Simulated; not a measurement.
# CAlFH2, a composed functional: a self-consistent calculation at fixed positions

Program: an electronic-structure code (development build), plane waves with its own PAW datasets. The system is an isolated atom, molecule or cluster in a periodic box.

## Input

Lengths are in Å, energies in eV and positions fractional. Keys for the starting density, mixing and convergence are left out.

```yaml
crystal:
  lattice:
    - [12.843592, 0.0, 0.0]
    - [0.0, 12.524067, 0.0]
    - [0.0, 0.0, 11.205038]
  atoms:
    - { symbol: C, position: [0.443997144, 0.472800842, 0.467707547] }
    - { symbol: Al, position: [0.542586786, 0.55174425, 0.525837908] }
    - { symbol: F, position: [0.468217779, 0.37843028, 0.42297814] }
    - { symbol: H, position: [0.369015623, 0.50157271, 0.467585179] }
    - { symbol: H, position: [0.630984377, 0.62156972, 0.57702186] }
kpoints:
  mp_grid: { grid: [1, 1, 1], shift: [0, 0, 0] }
magnetization:
  spin_polarized: false
scf:
  occupations: { method: fermi_dirac }
hamiltonian:
  pseudopotentials: { kind: paw }
  xc:
    exchange: pbe
    correlation: pbe
    exx: { coeff: 0.155, omega: 0.328 }
basis:
  ecutwfc: 420
```

## Result

- Free energy: -1623.4572 eV per cell, -324.6914 eV per atom (its zero depends on the PAW datasets)
- Valence electrons: 16
- k-points at the start of the run: 1
- Spin: not polarised

Electrons near each atom are the smooth valence density's integral over a sphere (radii in Å: C 1.06, Al 1.40, F 0.96, H 0.66). The spheres may overlap, only waves up to 11 Å⁻¹ are summed, and the values aren't ionic charges.

| Atom | Electrons |
|---|---|
| C 1 | 4.76 |
| Al 2 | 2.55 |
| F 3 | 6.89 |
| H 4 | 0.95 |
| H 5 | 0.67 |

Long-wave Fourier components of the smooth valence density, as its integral over the cell times exp(-iG·r), in electrons:

| h k l | d, Å | Re | Im |
|---|---|---|---|
| 1 0 0 | 12.844 | -14.4 | -2.09 |
| 0 1 0 | 12.524 | -13.0 | -4.03 |
| 0 0 1 | 11.205 | -14.2 | -3.38 |
| 1 1 0 | 8.967 | 9.77 | 6.07 |
| 1 -1 0 | 8.967 | 13.6 | -2.22 |
| 1 0 1 | 8.443 | 11.3 | 5.31 |
| 1 0 -1 | 8.443 | 14.2 | -1.40 |
| 0 1 1 | 8.351 | 8.91 | 6.11 |
| 0 1 -1 | 8.351 | 14.3 | 0.97 |
| 1 1 1 | 7.001 | -5.09 | -7.80 |
| 1 1 -1 | 7.001 | -12.4 | -3.11 |
| 1 -1 1 | 7.001 | -13.4 | -0.89 |
| 1 -1 -1 | 7.001 | -10.7 | 4.53 |
| 2 0 0 | 6.422 | 10.5 | 3.97 |

This state isn't known to be the ground state.
